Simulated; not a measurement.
# N2Fe2, PBE0: a self-consistent calculation at fixed positions

Program: an electronic-structure code (development build), plane waves with its own PAW datasets. The cell matches entry 1524693 of the Crystallography Open Database, at 0.993 times its volume per atom.

## Input

Lengths are in Å, energies in eV and positions fractional. Keys for the starting density, mixing and convergence are left out.

```yaml
crystal:
  lattice:
    - [1.375123, 2.381781, 0.0]
    - [-1.375123, 2.381781, 0.0]
    - [0.0, 0.0, 4.417153]
  atoms:
    - { symbol: "N", position: [0.3333, 0.3334, 0.25], spin: 0.0 }
    - { symbol: "N", position: [0.6666, 0.6667, 0.75], spin: 0.0 }
    - { symbol: Fe, position: [0.0, 0.0, 0.0], spin: -4.0 }
    - { symbol: Fe, position: [0.0, 0.0, 0.5], spin: 4.0 }
kpoints:
  mp_grid: { grid: [7, 7, 4], shift: [0, 0, 0] }
magnetization:
  spin_polarized: true
scf:
  occupations: { method: cold, width: 0.0349 }
hamiltonian:
  pseudopotentials: { kind: paw }
  xc: pbe0
basis:
  ecutwfc: 420
```

## Result

- Free energy: -9724.4264 eV per cell, -2431.1066 eV per atom (its zero depends on the PAW datasets)
- Energy extrapolated to zero smearing: -9724.4264 eV per cell
- Valence electrons: 42
- k-points at the start of the run: 60
- Spin: collinear
- Total spin moment of the cell: about 0.0 μB

Electrons near each atom are the smooth valence density's integral over a sphere (radii in Å: N 1.02, Fe 1.40). The spheres may overlap, only waves up to 11 Å⁻¹ are summed, and the values aren't ionic charges. The spin moments are the program's own, from other spheres that don't overlap.

| Atom | Electrons | Spin moment, μB |
|---|---|---|
| N 1 | 5.26 | 0.00 |
| N 2 | 5.26 | 0.00 |
| Fe 3 | 17.58 | -0.89 |
| Fe 4 | 17.58 | 0.89 |

Long-wave Fourier components of the smooth valence density, as the integral over the cell of the density times exp(-iG·r), in electrons:

| h k l | d, Å | Re | Im |
|---|---|---|---|
| 0 1 0 | 2.382 | 16.8 | 0.00 |
| 1 0 0 | 2.382 | 16.8 | 0.00 |
| 1 1 0 | 2.382 | 16.8 | 0.00 |
| 0 0 2 | 2.209 | 13.5 | 0.00 |
| 0 1 1 | 2.096 | -3.89 | 0.00 |
| 0 1 -1 | 2.096 | 3.89 | 0.00 |
| 1 0 1 | 2.096 | -3.89 | 0.00 |
| 1 0 -1 | 2.096 | 3.89 | 0.00 |
| 1 1 1 | 2.096 | 3.89 | 0.00 |
| 1 1 -1 | 2.096 | -3.89 | 0.00 |
| 0 1 2 | 1.619 | 14.5 | 0.00 |
| 0 1 -2 | 1.619 | 14.5 | 0.00 |
| 1 0 2 | 1.619 | 14.5 | 0.00 |
| 1 0 -2 | 1.619 | 14.5 | 0.00 |

This state isn't known to be the ground state. A hybrid can settle in a wrong state on a partly filled d or f shell, so these values are doubtful.
